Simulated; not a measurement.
# Cr4SeS7Cd2, PBE: a self-consistent calculation at fixed positions

Program: an electronic-structure code (development build), plane waves with its own PAW datasets. The cell is a crystal's, with a point defect. It was generated, and needn't be a real material.

## Input

Lengths are in Å, energies in eV and positions fractional. Keys for the starting density, mixing and convergence are left out.

```yaml
crystal:
  lattice:
    - [-0.008695, 5.204624, 5.211595]
    - [5.223872, -0.009135, 5.212035]
    - [5.217494, 5.198685, -0.002757]
  atoms:
    - { symbol: Cr, position: [0.639651, 0.591636, 0.616952] }
    - { symbol: Cr, position: [0.126378, 0.630972, 0.640219] }
    - { symbol: Cr, position: [0.58247, 0.632864, 0.145221] }
    - { symbol: Cr, position: [0.62352, 0.107775, 0.637354] }
    - { symbol: Se, position: [0.345639, 0.411785, 0.409844] }
    - { symbol: S, position: [0.438256, 0.876088, 0.835453] }
    - { symbol: S, position: [0.373462, 0.393618, 0.847072] }
    - { symbol: S, position: [0.872455, 0.406257, 0.887557] }
    - { symbol: S, position: [0.827869, 0.387235, 0.394325] }
    - { symbol: S, position: [0.862416, 0.850118, 0.858486] }
    - { symbol: S, position: [0.390829, 0.814253, 0.392728] }
    - { symbol: S, position: [0.876193, 0.849551, 0.413747] }
    - { symbol: Cd, position: [0.977478, 0.037637, 0.981294] }
    - { symbol: Cd, position: [0.264582, 0.231291, 0.27231] }
kpoints:
  mp_grid: { grid: [3, 3, 3], shift: [0.0, 0.5, 0.5] }
magnetization:
  spin_polarized: false
scf:
  occupations: { method: fermi_dirac }
  lower_state_search: "off"
hamiltonian:
  pseudopotentials: { kind: paw }
  xc: pbe
basis:
  ecutwfc: 420
```

## Result

- Free energy: -41806.3588 eV per cell, -2986.1685 eV per atom (its zero depends on the PAW datasets)
- Energy extrapolated to zero smearing: -41805.9206 eV per cell
- Valence electrons: 154
- k-points at the start of the run: 14
- Spin: not polarised

Electrons near each atom are the smooth valence density's integral over a sphere (radii in Å: Cr 1.40, Se 1.40, S 1.32, Cd 1.40). The spheres may overlap, only waves up to 11 Å⁻¹ are summed, and the values aren't ionic charges.

| Atom | Electrons |
|---|---|
| Cr 1 | 13.23 |
| Cr 2 | 13.56 |
| Cr 3 | 13.35 |
| Cr 4 | 13.36 |
| Se 5 | 15.27 |
| S 6 | 5.39 |
| S 7 | 5.35 |
| S 8 | 5.42 |
| S 9 | 5.37 |
| S 10 | 5.38 |
| S 11 | 5.47 |
| S 12 | 5.28 |
| Cd 13 | 18.84 |
| Cd 14 | 18.82 |

Long-wave Fourier components of the smooth valence density, as its integral over the cell times exp(-iG·r), in electrons:

| h k l | d, Å | Re | Im |
|---|---|---|---|
| 0 1 0 | 6.028 | -10.8 | -5.14 |
| 1 0 0 | 6.027 | -10.3 | -4.91 |
| 0 0 1 | 6.018 | -14.2 | 0.92 |
| 1 1 1 | 6.014 | 0.39 | -11.1 |
| 0 1 1 | 5.225 | 7.63 | 6.54 |
| 1 1 0 | 5.213 | 2.08 | 8.03 |
| 1 0 1 | 5.206 | -1.13 | 17.6 |
| 1 -1 0 | 3.693 | 36.4 | 8.81 |
| 1 0 -1 | 3.691 | 39.7 | 1.06 |
| 1 2 1 | 3.690 | 24.4 | -6.65 |
| 0 1 -1 | 3.685 | 38.2 | -4.22 |
| 2 1 1 | 3.683 | 21.3 | 3.79 |
| 1 1 2 | 3.683 | 22.5 | -2.70 |
| 1 -1 -1 | 3.152 | 12.9 | 36.6 |

This state isn't known to be the ground state.
